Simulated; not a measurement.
# S2Au3Cs, a composed functional: a self-consistent calculation at fixed positions

Program: an electronic-structure code (development build), plane waves with its own PAW datasets. The cell is a known structure type with other elements put in, at an estimated volume, with no exact symmetry. It was generated, and needn't be a real material.

## Input

Lengths are in Å, energies in eV and positions fractional. Keys for the starting density, mixing and convergence are left out.

```yaml
crystal:
  lattice:
    - [6.33586713, 0.12867336, -0.09221965]
    - [-3.05649902, 5.35994006, 0.06278398]
    - [-0.07565813, 0.01579579, 5.20995469]
  atoms:
    - { symbol: S, position: [0.664552, 0.327268, 0.298532] }
    - { symbol: S, position: [0.318168, 0.642025, 0.712282] }
    - { symbol: Au, position: [0.493705, 0.99871, 0.0047] }
    - { symbol: Au, position: [0.995488, 0.49657, 0.011235] }
    - { symbol: Au, position: [0.528194, 0.495916, 0.006867] }
    - { symbol: Cs, position: [0.005352, 0.989432, 0.488169] }
kpoints:
  mp_grid: { grid: [3, 4, 4], shift: [0.5, 0.5, 0.5] }
magnetization:
  spin_polarized: false
scf:
  occupations: { method: fermi_dirac }
  lower_state_search: "off"
hamiltonian:
  pseudopotentials: { kind: paw }
  xc: { exchange: rpw86, correlation: none }
basis:
  ecutwfc: 420
```

## Result

- Free energy: -46737.0998 eV per cell, -7789.5166 eV per atom (its zero depends on the PAW datasets)
- Energy extrapolated to zero smearing: -46737.0998 eV per cell
- Valence electrons: 78
- k-points at the start of the run: 24
- Spin: not polarised

Electrons near each atom are the smooth valence density's integral over a sphere (radii in Å: S 1.32, Au 1.40, Cs 1.40). The spheres may overlap, only waves up to 11 Å⁻¹ are summed, and the values aren't ionic charges.

| Atom | Electrons |
|---|---|
| S 1 | 5.59 |
| S 2 | 5.37 |
| Au 3 | 17.81 |
| Au 4 | 17.82 |
| Au 5 | 17.95 |
| Cs 6 | 6.64 |

Long-wave Fourier components of the smooth valence density, as the integral over the cell of the density times exp(-iG·r), in electrons:

| h k l | d, Å | Re | Im |
|---|---|---|---|
| 1 0 0 | 5.567 | -14.3 | 2.22 |
| 0 1 0 | 5.421 | -15.2 | -0.70 |
| 1 -1 0 | 5.371 | -15.0 | -4.26 |
| 0 0 1 | 5.208 | 39.4 | -2.64 |
| 1 0 -1 | 3.846 | -23.4 | 2.31 |
| 1 -1 -1 | 3.793 | -11.3 | -3.42 |
| 0 1 1 | 3.769 | -22.5 | -0.28 |
| 1 0 1 | 3.762 | -10.8 | 2.28 |
| 0 1 -1 | 3.743 | -11.3 | -0.79 |
| 1 -1 1 | 3.687 | -22.9 | -2.02 |
| 1 1 0 | 3.195 | -3.52 | -2.09 |
| 2 -1 0 | 3.165 | -2.53 | 4.62 |
| 1 -2 0 | 3.084 | -3.29 | 0.99 |
| 2 0 0 | 2.783 | 31.9 | -2.74 |

This state isn't known to be the ground state.
